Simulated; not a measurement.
# MgCl2, r2SCAN50: a self-consistent calculation at fixed positions

Program: an electronic-structure code (development build), plane waves with its own PAW datasets. The cell is a known structure type with other elements put in, at an estimated volume. It was generated, and needn't be a real material.

## Input

Lengths are in Å, energies in eV and positions fractional. Keys for the starting density, mixing and convergence are left out.

```yaml
crystal:
  lattice:
    - [3.695043, 0.0, 0.0]
    - [-1.847521, 3.200004, 0.0]
    - [0.0, 0.0, 6.07112]
  atoms:
    - { symbol: Mg, position: [0.0, 0.0, 0.0] }
    - { symbol: Cl, position: [0.33333, 0.66667, 0.25] }
    - { symbol: Cl, position: [0.66667, 0.33333, 0.75] }
kpoints:
  mp_grid: { grid: [3, 3, 2], shift: [0, 0, 0] }
magnetization:
  spin_polarized: false
scf:
  occupations: { method: fermi_dirac }
hamiltonian:
  pseudopotentials: { kind: paw }
  xc: r2scan50
basis:
  ecutwfc: 500
```

## Result

The hybrid ran on the mesh above. Its free energy and density were then corrected to a 6×6×3 mesh, by adding the change that an r2SCAN run showed between the two meshes.

- Free energy: -4098.7205 eV per cell, -1366.2402 eV per atom (its zero depends on the PAW datasets)
- Valence electrons: 24
- k-points at the start of the run: 6
- Spin: not polarised

Electrons near each atom are the smooth valence density's integral over a sphere (radii in Å: Mg 1.40, Cl 1.28). The spheres may overlap, only waves up to 11 Å⁻¹ are summed, and the values aren't ionic charges.

| Atom | Electrons |
|---|---|
| Mg 1 | 8.76 |
| Cl 2 | 6.25 |
| Cl 3 | 6.25 |

Long-wave Fourier components of the smooth valence density, as its integral over the cell times exp(-iG·r), in electrons:

| h k l | d, Å | Re | Im |
|---|---|---|---|
| 0 0 1 | 6.071 | 8.71 | 0.00 |
| 1 0 0 | 3.200 | 3.34 | 0.00 |
| 1 -1 0 | 3.200 | 3.34 | 0.00 |
| 0 1 0 | 3.200 | 3.34 | 0.00 |
| 0 0 2 | 3.036 | -0.09 | 0.00 |
| 1 0 1 | 2.831 | 1.21 | 0.00 |
| 1 0 -1 | 2.831 | 12.4 | 0.00 |
| 1 -1 1 | 2.831 | 12.4 | 0.00 |
| 1 -1 -1 | 2.831 | 1.21 | 0.00 |
| 0 1 1 | 2.831 | 12.4 | 0.00 |
| 0 1 -1 | 2.831 | 1.21 | 0.00 |
| 0 1 2 | 2.202 | 8.12 | 0.00 |
| 0 1 -2 | 2.202 | 7.83 | 0.00 |
| 1 0 2 | 2.202 | 7.83 | 0.00 |

This state isn't known to be the ground state.
